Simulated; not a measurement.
# Rb4I12Pt2, a composed functional: a self-consistent calculation at fixed positions

Program: an electronic-structure code (development build), plane waves with its own PAW datasets. The cell is a slab in vacuum. It was generated, and needn't be a real material.

## Input

Lengths are in Å, energies in eV and positions fractional. Keys for the starting density, mixing and convergence are left out.

```yaml
crystal:
  lattice:
    - [7.773685, 0.0, 0.0]
    - [-0.092925, 7.741343, 0.0]
    - [0.0, 0.0, 20.166825]
  atoms:
    - { symbol: Rb, position: [0.10249, 0.380852, 0.073677] }
    - { symbol: Rb, position: [0.589379, 0.870836, 0.342225] }
    - { symbol: Rb, position: [0.629187, 0.868876, 0.083875] }
    - { symbol: Rb, position: [0.106267, 0.361941, 0.342947] }
    - { symbol: I, position: [0.384397, 0.619544, 0.195903] }
    - { symbol: I, position: [0.905253, 0.131535, 0.4836] }
    - { symbol: I, position: [0.858121, 0.127425, 0.20422] }
    - { symbol: I, position: [0.390667, 0.642041, 0.470619] }
    - { symbol: I, position: [0.130663, 0.87094, 0.075819] }
    - { symbol: I, position: [0.624605, 0.399559, 0.346961] }
    - { symbol: I, position: [0.634009, 0.396432, 0.067259] }
    - { symbol: I, position: [0.089562, 0.883584, 0.346729] }
    - { symbol: I, position: [0.865339, 0.610241, 0.199148] }
    - { symbol: I, position: [0.362107, 0.119067, 0.482804] }
    - { symbol: I, position: [0.400239, 0.150646, 0.218455] }
    - { symbol: I, position: [0.873577, 0.647735, 0.473315] }
    - { symbol: Pt, position: [0.599869, 0.377074, 0.207278] }
    - { symbol: Pt, position: [0.090976, 0.882016, 0.484648] }
kpoints:
  mp_grid: { grid: [3, 3, 1], shift: [0.0, 0.0, 0.0] }
magnetization:
  spin_polarized: false
scf:
  occupations: { method: fermi_dirac }
  lower_state_search: "off"
hamiltonian:
  pseudopotentials: { kind: paw }
  xc: { exchange: r2scan, correlation: pbe }
basis:
  ecutwfc: 500
```

## Result

- Free energy: -128524.0262 eV per cell, -7140.2237 eV per atom (its zero depends on the PAW datasets)
- Energy extrapolated to zero smearing: -128523.9246 eV per cell
- Valence electrons: 276
- k-points at the start of the run: 5
- Spin: not polarised

Electrons near each atom are the smooth valence density's integral over a sphere (radii in Å: Rb 1.40, I 1.40, Pt 1.40). The spheres may overlap, only waves up to 11 Å⁻¹ are summed, and the values aren't ionic charges.

| Atom | Electrons |
|---|---|
| Rb 1 | 7.46 |
| Rb 2 | 7.47 |
| Rb 3 | 7.47 |
| Rb 4 | 7.46 |
| I 5 | 15.16 |
| I 6 | 15.18 |
| I 7 | 15.10 |
| I 8 | 15.04 |
| I 9 | 15.10 |
| I 10 | 15.05 |
| I 11 | 15.09 |
| I 12 | 15.03 |
| I 13 | 15.13 |
| I 14 | 15.05 |
| I 15 | 15.33 |
| I 16 | 15.16 |
| Pt 17 | 17.14 |
| Pt 18 | 17.00 |

Long-wave Fourier components of the smooth valence density, as the integral over the cell of the density times exp(-iG·r), in electrons:

| h k l | d, Å | Re | Im |
|---|---|---|---|
| 0 0 1 | 20.167 | -43.7 | -158 |
| 0 0 2 | 10.083 | 21.3 | -16.2 |
| 1 0 0 | 7.773 | 0.84 | 6.17 |
| 0 1 0 | 7.741 | -2.81 | 2.27 |
| 1 0 1 | 7.253 | -5.17 | 28.5 |
| 1 0 -1 | 7.253 | -32.9 | 1.39 |
| 0 1 1 | 7.227 | -31.3 | 0.39 |
| 0 1 -1 | 7.227 | -13.5 | -28.3 |
| 0 0 3 | 6.722 | -75.3 | -33.6 |
| 1 0 2 | 6.156 | 38.4 | -11.0 |
| 1 0 -2 | 6.156 | 20.4 | -30.4 |
| 0 1 2 | 6.140 | 15.1 | 36.1 |
| 0 1 -2 | 6.140 | 30.7 | 15.0 |
| 1 -1 0 | 5.518 | 14.5 | -59.3 |

This state isn't known to be the ground state.
